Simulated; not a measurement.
# F6O4Pb2K2, a composed functional: a self-consistent calculation at fixed positions

Program: an electronic-structure code (development build), plane waves with its own PAW datasets. The cell is a slab in vacuum. It was generated, and needn't be a real material.

## Input

Lengths are in Å, energies in eV and positions fractional. Keys for the starting density, mixing and convergence are left out.

```yaml
crystal:
  lattice:
    - [5.474652, 0.0, 0.0]
    - [-0.001615, -6.64053, 0.0]
    - [0.0, 0.0, 23.22115051]
  atoms:
    - { symbol: F, position: [0.665708, 0.837933, 0.43903566] }
    - { symbol: F, position: [0.167548, 0.851627, 0.44026411] }
    - { symbol: O, position: [0.661268, 0.84649, 0.55683142] }
    - { symbol: O, position: [0.178353, 0.846179, 0.55673546] }
    - { symbol: O, position: [0.672542, 0.348216, 0.63374356] }
    - { symbol: O, position: [0.195673, 0.339765, 0.6339544] }
    - { symbol: Pb, position: [0.406762, 0.849778, 0.50906757] }
    - { symbol: Pb, position: [0.901749, 0.847944, 0.37145307] }
    - { symbol: F, position: [0.413192, 0.13691, 0.49422892] }
    - { symbol: F, position: [0.411083, 0.560374, 0.49738906] }
    - { symbol: F, position: [0.90739, 0.558106, 0.38722537] }
    - { symbol: F, position: [0.905085, 0.134187, 0.3835116] }
    - { symbol: K, position: [0.91336, 0.353452, 0.51534682] }
    - { symbol: K, position: [0.400408, 0.349237, 0.3660456] }
kpoints:
  mp_grid: { grid: [4, 3, 1], shift: [0.5, 0.0, 0.0] }
magnetization:
  spin_polarized: false
scf:
  occupations: { method: fermi_dirac }
  lower_state_search: "off"
hamiltonian:
  pseudopotentials: { kind: paw }
  xc: { exchange: { rpw86: 0.77, b88: 0.23 }, correlation: pbe }
efield:
  axis: 3
  dipole_correction: true
  amplitude: -0.068
basis:
  ecutwfc: 420
```

## Result

- Free energy: -34217.8335 eV per cell, -2444.1310 eV per atom (its zero depends on the PAW datasets)
- Energy extrapolated to zero smearing: -34217.5053 eV per cell
- Valence electrons: 112
- k-points at the start of the run: 6
- Spin: not polarised

Electrons near each atom are the smooth valence density's integral over a sphere (radii in Å: F 0.96, O 0.95, Pb 1.40, K 1.40). The spheres may overlap, only waves up to 11 Å⁻¹ are summed, and the values aren't ionic charges.

| Atom | Electrons |
|---|---|
| F 1 | 6.77 |
| F 2 | 6.76 |
| O 3 | 5.55 |
| O 4 | 5.72 |
| O 5 | 5.03 |
| O 6 | 5.02 |
| Pb 7 | 13.78 |
| Pb 8 | 12.48 |
| F 9 | 6.75 |
| F 10 | 6.75 |
| F 11 | 6.74 |
| F 12 | 6.75 |
| K 13 | 7.76 |
| K 14 | 7.76 |

Long-wave Fourier components of the smooth valence density, as its integral over the cell times exp(-iG·r), in electrons:

| h k l | d, Å | Re | Im |
|---|---|---|---|
| 0 0 1 | 23.221 | -94.6 | -16.4 |
| 0 0 2 | 11.611 | 53.2 | 23.0 |
| 0 0 3 | 7.740 | -11.9 | -16.5 |
| 0 1 0 | 6.641 | 8.81 | 13.0 |
| 0 1 1 | 6.385 | -1.36 | -20.1 |
| 0 1 -1 | 6.385 | -17.8 | -8.54 |
| 0 0 4 | 5.805 | -8.76 | 1.51 |
| 0 1 2 | 5.764 | -0.20 | 24.3 |
| 0 1 -2 | 5.764 | 21.8 | 8.91 |
| 1 0 0 | 5.475 | -1.15 | -0.24 |
| 1 0 1 | 5.329 | 11.2 | -7.31 |
| 1 0 -1 | 5.329 | -2.07 | 12.5 |
| 0 1 3 | 5.040 | -3.28 | -20.9 |
| 0 1 -3 | 5.040 | -17.4 | -11.3 |

This state isn't known to be the ground state.
